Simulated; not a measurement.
# Te8K8Mn4, PBE: a self-consistent calculation at fixed positions

Program: an electronic-structure code (development build), plane waves with its own PAW datasets. The cell is strained, with displaced atoms. It was generated, and needn't be a real material.

## Input

Lengths are in Å, energies in eV and positions fractional. Keys for the starting density, mixing and convergence are left out.

```yaml
crystal:
  lattice:
    - [3.649597, 6.768137, 10.663185]
    - [7.326124, 0.083633, -0.066979]
    - [3.772717, 6.781481, -3.608176]
  atoms:
    - { symbol: Te, position: [0.445131, 0.325286, 0.317061] }
    - { symbol: Te, position: [0.951163, 0.298001, 0.849739] }
    - { symbol: Te, position: [0.048529, 0.702744, 0.171975] }
    - { symbol: Te, position: [0.539196, 0.681023, 0.672757] }
    - { symbol: Te, position: [0.304089, 0.079256, 0.931822] }
    - { symbol: Te, position: [0.824006, 0.082388, 0.384595] }
    - { symbol: Te, position: [0.203461, 0.893545, 0.592384] }
    - { symbol: Te, position: [0.695979, 0.889932, 0.094127] }
    - { symbol: K, position: [0.070016, 0.199962, 0.186244] }
    - { symbol: K, position: [0.56933, 0.173131, 0.703783] }
    - { symbol: K, position: [0.416547, 0.836986, 0.284045] }
    - { symbol: K, position: [0.919332, 0.841479, 0.772638] }
    - { symbol: K, position: [0.178813, 0.451919, 0.557998] }
    - { symbol: K, position: [0.6752, 0.443553, 0.055699] }
    - { symbol: K, position: [0.323982, 0.527605, 0.971202] }
    - { symbol: K, position: [0.83603, 0.521046, 0.442959] }
    - { symbol: Mn, position: [0.128747, 0.021894, 0.848202] }
    - { symbol: Mn, position: [0.62879, 0.003083, 0.356174] }
    - { symbol: Mn, position: [0.379815, 0.018225, 0.612452] }
    - { symbol: Mn, position: [0.862816, 0.990403, 0.137851] }
kpoints:
  mp_grid: { grid: [2, 3, 3], shift: [0.0, 0.5, 0.0] }
magnetization:
  spin_polarized: false
scf:
  occupations: { method: fermi_dirac }
  lower_state_search: "off"
hamiltonian:
  pseudopotentials: { kind: paw }
  xc: pbe
basis:
  ecutwfc: 420
```

## Result

- Free energy: -83742.8270 eV per cell, -4187.1414 eV per atom (its zero depends on the PAW datasets)
- Energy extrapolated to zero smearing: -83742.2958 eV per cell
- Valence electrons: 260
- k-points at the start of the run: 10
- Spin: not polarised

Electrons near each atom are the smooth valence density's integral over a sphere (radii in Å: Te 1.40, K 1.40, Mn 1.40). The spheres may overlap, only waves up to 11 Å⁻¹ are summed, and the values aren't ionic charges.

| Atom | Electrons |
|---|---|
| Te 1 | 14.16 |
| Te 2 | 14.16 |
| Te 3 | 14.12 |
| Te 4 | 14.12 |
| Te 5 | 14.15 |
| Te 6 | 14.23 |
| Te 7 | 14.14 |
| Te 8 | 14.19 |
| K 9 | 7.85 |
| K 10 | 7.83 |
| K 11 | 7.86 |
| K 12 | 7.83 |
| K 13 | 7.85 |
| K 14 | 7.86 |
| K 15 | 7.86 |
| K 16 | 7.84 |
| Mn 17 | 14.18 |
| Mn 18 | 14.09 |
| Mn 19 | 14.14 |
| Mn 20 | 14.40 |

Long-wave Fourier components of the smooth valence density, as its integral over the cell times exp(-iG·r), in electrons:

| h k l | d, Å | Re | Im |
|---|---|---|---|
| 1 0 0 | 12.601 | 0.34 | -1.94 |
| 0 0 1 | 7.606 | 3.49 | -7.27 |
| 1 0 1 | 6.735 | 67.6 | 2.81 |
| 1 1 1 | 6.497 | 64.2 | -0.97 |
| 0 1 1 | 6.408 | 1.41 | -4.53 |
| 0 1 0 | 6.373 | 64.9 | -2.24 |
| 1 0 -1 | 6.309 | -10.8 | 2.76 |
| 2 0 0 | 6.301 | 1.94 | 7.76 |
| 1 1 0 | 6.263 | 0.59 | -0.03 |
| 2 1 1 | 5.299 | -1.88 | -3.20 |
| 1 -1 0 | 5.245 | 4.01 | 3.21 |
| 1 -1 -1 | 5.157 | 3.72 | 2.35 |
| 2 1 0 | 5.066 | -8.12 | 0.40 |
| 2 0 1 | 5.038 | 3.02 | 0.29 |

This state isn't known to be the ground state.
